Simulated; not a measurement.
# La2As2, r2SCAN with spin-orbit coupling: a self-consistent calculation at fixed positions

Program: an electronic-structure code (development build), plane waves with its own PAW datasets. The cell is strained, with displaced atoms. It was generated, and needn't be a real material.

## Input

Lengths are in Å, energies in eV and positions fractional. Keys for the starting density, mixing and convergence are left out.

```yaml
crystal:
  lattice:
    - [-3.014943, 6.011474, 3.061042]
    - [3.020473, 0.015452, 3.035668]
    - [3.032921, 3.013224, 0.003004]
  atoms:
    - { symbol: La, position: [0.997953, 0.987337, 0.013975] }
    - { symbol: La, position: [0.50676, 0.486686, 0.994568] }
    - { symbol: As, position: [0.256904, 0.762614, 0.494137] }
    - { symbol: As, position: [0.736657, 0.271128, 0.492467] }
kpoints:
  mp_grid: { grid: [3, 5, 5], shift: [0.0, 0.5, 0.0] }
magnetization:
  noncollinear: true
  spin_orbit: true
scf:
  occupations: { method: gaussian, width: 0.2209 }
hamiltonian:
  pseudopotentials: { kind: paw_fr }
  xc: r2scan
basis:
  ecutwfc: 500
```

## Result

- Free energy: -22231.5730 eV per cell, -5557.8932 eV per atom (its zero depends on the PAW datasets)
- Energy extrapolated to zero smearing: -22231.5721 eV per cell
- Valence electrons: 52
- k-points at the start of the run: 38
- Spin: spinor wavefunctions, with every site's spin moment under 0.01 μB

Electrons near each atom are the smooth valence density's integral over a sphere (radii in Å: La 1.40, As 1.40). The spheres may overlap, only waves up to 11 Å⁻¹ are summed, and the values aren't ionic charges.

| Atom | Electrons |
|---|---|
| La 1 | 8.17 |
| La 2 | 8.23 |
| As 3 | 14.27 |
| As 4 | 14.33 |

Long-wave Fourier components of the smooth valence density, as its integral over the cell times exp(-iG·r), in electrons:

| h k l | d, Å | Re | Im |
|---|---|---|---|
| 1 0 0 | 6.991 | -1.78 | 0.44 |
| 0 1 1 | 3.652 | 0.51 | -0.70 |
| 0 1 0 | 3.651 | -0.63 | 0.03 |
| 1 0 1 | 3.632 | 1.54 | -0.26 |
| 1 1 1 | 3.500 | -12.3 | 1.39 |
| 2 0 0 | 3.495 | -12.1 | -1.21 |
| 0 0 1 | 3.495 | -12.3 | -1.22 |
| 1 -1 0 | 3.476 | -12.1 | -3.79 |
| 1 1 0 | 3.041 | 28.6 | -1.25 |
| 1 -1 -1 | 3.025 | 28.3 | 1.19 |
| 2 0 1 | 3.006 | 28.1 | 1.25 |
| 1 0 -1 | 2.786 | 1.10 | 0.59 |
| 2 1 1 | 2.782 | 2.01 | -0.11 |
| 2 -1 0 | 2.758 | 2.92 | 0.81 |

This state isn't known to be the ground state.
